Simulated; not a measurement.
# Zn2Al4O8, PBE: a self-consistent calculation at fixed positions

Program: an electronic-structure code (development build), plane waves with its own PAW datasets. The cell is a known structure type with other elements put in, then strained and with its atoms displaced. It was generated, and needn't be a real material.

## Input

Lengths are in Å, energies in eV and positions fractional. Keys for the starting density, mixing and convergence are left out.

```yaml
crystal:
  lattice:
    - [-0.022489, 4.062944, 4.09703]
    - [4.189957, -0.067773, 4.142314]
    - [4.173211, 4.091482, -0.051028]
  atoms:
    - { symbol: Zn, position: [0.006683, 0.984027, 0.994593] }
    - { symbol: Zn, position: [0.208848, 0.262394, 0.275592] }
    - { symbol: Al, position: [0.611844, 0.632155, 0.626091] }
    - { symbol: Al, position: [0.138771, 0.62794, 0.615265] }
    - { symbol: Al, position: [0.629036, 0.624451, 0.102968] }
    - { symbol: Al, position: [0.620703, 0.148461, 0.614081] }
    - { symbol: O, position: [0.412247, 0.354915, 0.427311] }
    - { symbol: O, position: [0.397617, 0.880614, 0.861624] }
    - { symbol: O, position: [0.399628, 0.37556, 0.83288] }
    - { symbol: O, position: [0.87504, 0.407256, 0.858209] }
    - { symbol: O, position: [0.830162, 0.390534, 0.377719] }
    - { symbol: O, position: [0.83342, 0.815607, 0.885314] }
    - { symbol: O, position: [0.352014, 0.844257, 0.391448] }
    - { symbol: O, position: [0.853097, 0.901559, 0.34816] }
kpoints:
  mp_grid: { grid: [4, 4, 4], shift: [0.5, 0.5, 0.0] }
magnetization:
  spin_polarized: false
scf:
  occupations: { method: fermi_dirac }
  lower_state_search: "off"
hamiltonian:
  pseudopotentials: { kind: paw }
  xc: pbe
basis:
  ecutwfc: 420
```

## Result

- Free energy: -13340.1776 eV per cell, -952.8698 eV per atom (its zero depends on the PAW datasets)
- Energy extrapolated to zero smearing: -13340.1776 eV per cell
- Valence electrons: 84
- k-points at the start of the run: 32
- Spin: not polarised

Electrons near each atom are the smooth valence density's integral over a sphere (radii in Å: Zn 1.40, Al 1.40, O 0.95). The spheres may overlap, only waves up to 11 Å⁻¹ are summed, and the values aren't ionic charges.

| Atom | Electrons |
|---|---|
| Zn 1 | 12.30 |
| Zn 2 | 11.68 |
| Al 3 | 2.82 |
| Al 4 | 3.36 |
| Al 5 | 3.91 |
| Al 6 | 4.16 |
| O 7 | 5.89 |
| O 8 | 5.79 |
| O 9 | 5.81 |
| O 10 | 5.77 |
| O 11 | 5.85 |
| O 12 | 5.88 |
| O 13 | 5.80 |
| O 14 | 5.77 |

Long-wave Fourier components of the smooth valence density, as the integral over the cell of the density times exp(-iG·r), in electrons:

| h k l | d, Å | Re | Im |
|---|---|---|---|
| 0 1 0 | 4.842 | 4.83 | -5.33 |
| 0 0 1 | 4.816 | 4.04 | -4.91 |
| 1 0 0 | 4.771 | 6.29 | -4.31 |
| 1 1 1 | 4.736 | 2.35 | 2.75 |
| 0 1 1 | 4.193 | 1.28 | 3.35 |
| 1 1 0 | 4.144 | -0.46 | -1.66 |
| 1 0 1 | 4.110 | 4.46 | -1.46 |
| 0 1 -1 | 2.953 | 16.6 | 7.21 |
| 1 0 -1 | 2.950 | 16.2 | 7.19 |
| 1 -1 0 | 2.949 | 16.0 | -1.81 |
| 1 2 1 | 2.945 | 19.1 | -1.54 |
| 1 1 2 | 2.921 | 18.6 | -0.99 |
| 2 1 1 | 2.885 | 18.6 | 3.54 |
| 0 2 1 | 2.532 | 8.52 | 6.32 |

This state isn't known to be the ground state.
